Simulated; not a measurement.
# Ge7Be4Te, r2SCAN: a self-consistent calculation at fixed positions

Program: an electronic-structure code (development build), plane waves with its own PAW datasets. The cell is a known structure type with other elements put in, at an estimated volume. It was generated, and needn't be a real material.

## Input

Lengths are in Å, energies in eV and positions fractional. Keys for the starting density, mixing and convergence are left out.

```yaml
crystal:
  lattice:
    - [0.0, 4.44784, 4.44784]
    - [4.44784, 0.0, 4.44784]
    - [4.44784, 4.44784, 0.0]
  atoms:
    - { symbol: Ge, position: [0.75, 0.75, 0.75] }
    - { symbol: Ge, position: [0.7468, 0.2532, 0.2532] }
    - { symbol: Ge, position: [0.7468, 0.2532, 0.7468] }
    - { symbol: Ge, position: [0.2532, 0.7468, 0.7468] }
    - { symbol: Ge, position: [0.2532, 0.7468, 0.2532] }
    - { symbol: Ge, position: [0.7468, 0.7468, 0.2532] }
    - { symbol: Ge, position: [0.2532, 0.2532, 0.7468] }
    - { symbol: Be, position: [0.627, 0.627, 0.627] }
    - { symbol: Be, position: [0.119, 0.627, 0.627] }
    - { symbol: Be, position: [0.627, 0.627, 0.119] }
    - { symbol: Be, position: [0.627, 0.119, 0.627] }
    - { symbol: Te, position: [0.0, 0.0, 0.0] }
kpoints:
  mp_grid: { grid: [4, 4, 4], shift: [0.0, 0.0, 0.0] }
magnetization:
  spin_polarized: false
scf:
  occupations: { method: fermi_dirac }
  lower_state_search: "off"
hamiltonian:
  pseudopotentials: { kind: paw }
  xc: r2scan
basis:
  ecutwfc: 500
```

## Result

- Free energy: -37462.4612 eV per cell, -3121.8718 eV per atom (its zero depends on the PAW datasets)
- Energy extrapolated to zero smearing: -37462.3707 eV per cell
- Valence electrons: 122
- k-points at the start of the run: 8
- Spin: not polarised

Electrons near each atom are the smooth valence density's integral over a sphere (radii in Å: Ge 1.40, Be 1.31, Te 1.40). The spheres may overlap, only waves up to 11 Å⁻¹ are summed, and the values aren't ionic charges.

| Atom | Electrons |
|---|---|
| Ge 1 | 13.92 |
| Ge 2 | 13.71 |
| Ge 3 | 13.71 |
| Ge 4 | 13.71 |
| Ge 5 | 13.71 |
| Ge 6 | 13.71 |
| Ge 7 | 13.71 |
| Be 8 | 3.68 |
| Be 9 | 3.68 |
| Be 10 | 3.68 |
| Be 11 | 3.68 |
| Te 12 | 15.30 |

Long-wave Fourier components of the smooth valence density, as its integral over the cell times exp(-iG·r), in electrons:

| h k l | d, Å | Re | Im |
|---|---|---|---|
| 0 0 1 | 5.136 | 9.44 | 14.2 |
| 0 1 0 | 5.136 | 9.44 | 14.2 |
| 1 0 0 | 5.136 | 9.44 | 14.2 |
| 1 1 1 | 5.136 | 9.44 | -14.2 |
| 0 1 1 | 4.448 | 23.4 | 0.00 |
| 1 0 1 | 4.448 | 23.4 | 0.00 |
| 1 1 0 | 4.448 | 23.4 | 0.00 |
| 1 2 1 | 3.145 | -0.23 | 0.00 |
| 2 1 1 | 3.145 | -0.23 | 0.00 |
| 0 1 -1 | 3.145 | -0.23 | 0.00 |
| 1 0 -1 | 3.145 | -0.23 | 0.00 |
| 1 1 2 | 3.145 | -0.23 | 0.00 |
| 1 -1 0 | 3.145 | -0.23 | 0.00 |
| 0 1 2 | 2.682 | 9.66 | -8.15 |

This state isn't known to be the ground state.
